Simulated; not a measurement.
# Cs2AgSeCl6, PBE: a self-consistent calculation at fixed positions

Program: an electronic-structure code (development build), plane waves with its own PAW datasets. The cell is a known structure type with other elements put in, then strained and with its atoms displaced. It was generated, and needn't be a real material.

## Input

Lengths are in Å, energies in eV and positions fractional. Keys for the starting density, mixing and convergence are left out.

```yaml
crystal:
  lattice:
    - [-0.00139, 5.104458, 5.067952]
    - [5.024345, 0.007511, 5.059051]
    - [5.013332, 5.084544, 0.018524]
  atoms:
    - { symbol: Cs, position: [0.241833, 0.239821, 0.254344] }
    - { symbol: Cs, position: [0.747628, 0.753052, 0.754457] }
    - { symbol: Ag, position: [0.504487, 0.504358, 0.494544] }
    - { symbol: Se, position: [0.008611, 0.987726, 0.001434] }
    - { symbol: Cl, position: [0.748135, 0.229595, 0.248416] }
    - { symbol: Cl, position: [0.255113, 0.755455, 0.240274] }
    - { symbol: Cl, position: [0.246867, 0.750996, 0.763629] }
    - { symbol: Cl, position: [0.752733, 0.241867, 0.763967] }
    - { symbol: Cl, position: [0.229894, 0.24324, 0.762176] }
    - { symbol: Cl, position: [0.752728, 0.767864, 0.241244] }
kpoints:
  mp_grid: { grid: [3, 3, 3], shift: [0.0, 0.5, 0.0] }
magnetization:
  spin_polarized: false
scf:
  occupations: { method: fermi_dirac }
  lower_state_search: "off"
hamiltonian:
  pseudopotentials: { kind: paw }
  xc: pbe
basis:
  ecutwfc: 420
```

## Result

- Free energy: -30887.6270 eV per cell, -3088.7627 eV per atom (its zero depends on the PAW datasets)
- Energy extrapolated to zero smearing: -30887.5805 eV per cell
- Valence electrons: 95
- k-points at the start of the run: 14
- Spin: not polarised

Electrons near each atom are the smooth valence density's integral over a sphere (radii in Å: Cs 1.40, Ag 1.40, Se 1.40, Cl 1.28). The spheres may overlap, only waves up to 11 Å⁻¹ are summed, and the values aren't ionic charges.

| Atom | Electrons |
|---|---|
| Cs 1 | 6.70 |
| Cs 2 | 6.70 |
| Ag 3 | 18.00 |
| Se 4 | 14.92 |
| Cl 5 | 6.23 |
| Cl 6 | 6.23 |
| Cl 7 | 6.25 |
| Cl 8 | 6.22 |
| Cl 9 | 6.23 |
| Cl 10 | 6.25 |

Long-wave Fourier components of the smooth valence density, as its integral over the cell times exp(-iG·r), in electrons:

| h k l | d, Å | Re | Im |
|---|---|---|---|
| 1 0 0 | 5.848 | -1.77 | -0.19 |
| 1 1 1 | 5.846 | -0.99 | 0.57 |
| 0 1 0 | 5.835 | -0.08 | 1.52 |
| 0 0 1 | 5.818 | -0.56 | -0.74 |
| 1 0 1 | 5.091 | 28.9 | -0.15 |
| 1 1 0 | 5.054 | 29.0 | -0.79 |
| 0 1 1 | 5.019 | 29.0 | 0.27 |
| 2 1 1 | 3.596 | 25.3 | -0.28 |
| 1 -1 0 | 3.579 | 25.1 | -0.01 |
| 0 1 -1 | 3.577 | 25.2 | 1.42 |
| 1 1 2 | 3.570 | 25.3 | 0.59 |
| 1 2 1 | 3.565 | 25.3 | -0.03 |
| 1 0 -1 | 3.558 | 25.2 | -2.04 |
| 2 0 1 | 3.070 | -2.44 | -0.90 |

This state isn't known to be the ground state.
